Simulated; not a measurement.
# O8Eu4Pr2, revPBE: a self-consistent calculation at fixed positions

Program: an electronic-structure code (development build), plane waves with its own PAW datasets. The cell is a known structure type with other elements put in, at an estimated volume. It was generated, and needn't be a real material.

## Input

Lengths are in Å, energies in eV and positions fractional. Keys for the starting density, mixing and convergence are left out.

```yaml
crystal:
  lattice:
    - [6.212004, 0.0, 0.0]
    - [0.0, 10.428875, 0.0]
    - [0.0, 0.0, 3.641321]
  atoms:
    - { symbol: O, position: [0.355, 0.3089, 0.0] }
    - { symbol: O, position: [0.645, 0.6911, 0.0] }
    - { symbol: O, position: [0.855, 0.1911, 0.0] }
    - { symbol: O, position: [0.145, 0.8089, 0.0] }
    - { symbol: Eu, position: [0.0643, 0.32083, 0.5] }
    - { symbol: Eu, position: [0.9357, 0.67917, 0.5] }
    - { symbol: Eu, position: [0.5643, 0.17917, 0.5] }
    - { symbol: Eu, position: [0.4357, 0.82083, 0.5] }
    - { symbol: Pr, position: [0.0, 0.0, 0.0] }
    - { symbol: Pr, position: [0.5, 0.5, 0.0] }
    - { symbol: O, position: [0.2291, 0.0469, 0.5] }
    - { symbol: O, position: [0.7709, 0.9531, 0.5] }
    - { symbol: O, position: [0.7291, 0.4531, 0.5] }
    - { symbol: O, position: [0.2709, 0.5469, 0.5] }
kpoints:
  mp_grid: { grid: [3, 2, 5], shift: [0.5, 0.5, 0.5] }
magnetization:
  spin_polarized: false
scf:
  occupations: { method: fermi_dirac }
  lower_state_search: "off"
hamiltonian:
  pseudopotentials: { kind: paw }
  xc: revpbe
basis:
  ecutwfc: 420
```

## Result

- Free energy: -53525.0299 eV per cell, -3823.2164 eV per atom (its zero depends on the PAW datasets)
- Energy extrapolated to zero smearing: -53523.1028 eV per cell
- Valence electrons: 142
- k-points at the start of the run: 6
- Spin: not polarised

Electrons near each atom are the smooth valence density's integral over a sphere (radii in Å: O 0.95, Eu 1.40, Pr 1.40). The spheres may overlap, only waves up to 11 Å⁻¹ are summed, and the values aren't ionic charges.

| Atom | Electrons |
|---|---|
| O 1 | 5.65 |
| O 2 | 5.65 |
| O 3 | 5.65 |
| O 4 | 5.65 |
| Eu 5 | 14.73 |
| Eu 6 | 14.73 |
| Eu 7 | 14.73 |
| Eu 8 | 14.73 |
| Pr 9 | 10.66 |
| Pr 10 | 10.66 |
| O 11 | 5.62 |
| O 12 | 5.62 |
| O 13 | 5.62 |
| O 14 | 5.62 |

Long-wave Fourier components of the smooth valence density, as its integral over the cell times exp(-iG·r), in electrons:

| h k l | d, Å | Re | Im |
|---|---|---|---|
| 1 1 0 | 5.337 | 5.35 | 0.00 |
| 1 -1 0 | 5.337 | 5.35 | 0.00 |
| 0 2 0 | 5.214 | -13.1 | 0.00 |
| 1 2 0 | 3.994 | 14.1 | 0.00 |
| 1 -2 0 | 3.994 | -14.1 | 0.00 |
| 0 0 1 | 3.641 | -30.8 | 0.00 |
| 2 0 0 | 3.106 | 16.6 | 0.00 |
| 1 3 0 | 3.034 | 38.0 | 0.00 |
| 1 -3 0 | 3.034 | 38.0 | 0.00 |
| 1 1 1 | 3.008 | 28.5 | 0.00 |
| 1 1 -1 | 3.008 | 28.5 | 0.00 |
| 1 -1 1 | 3.008 | 28.5 | 0.00 |
| 1 -1 -1 | 3.008 | 28.5 | 0.00 |
| 0 2 1 | 2.985 | 6.96 | 0.00 |

This state isn't known to be the ground state.
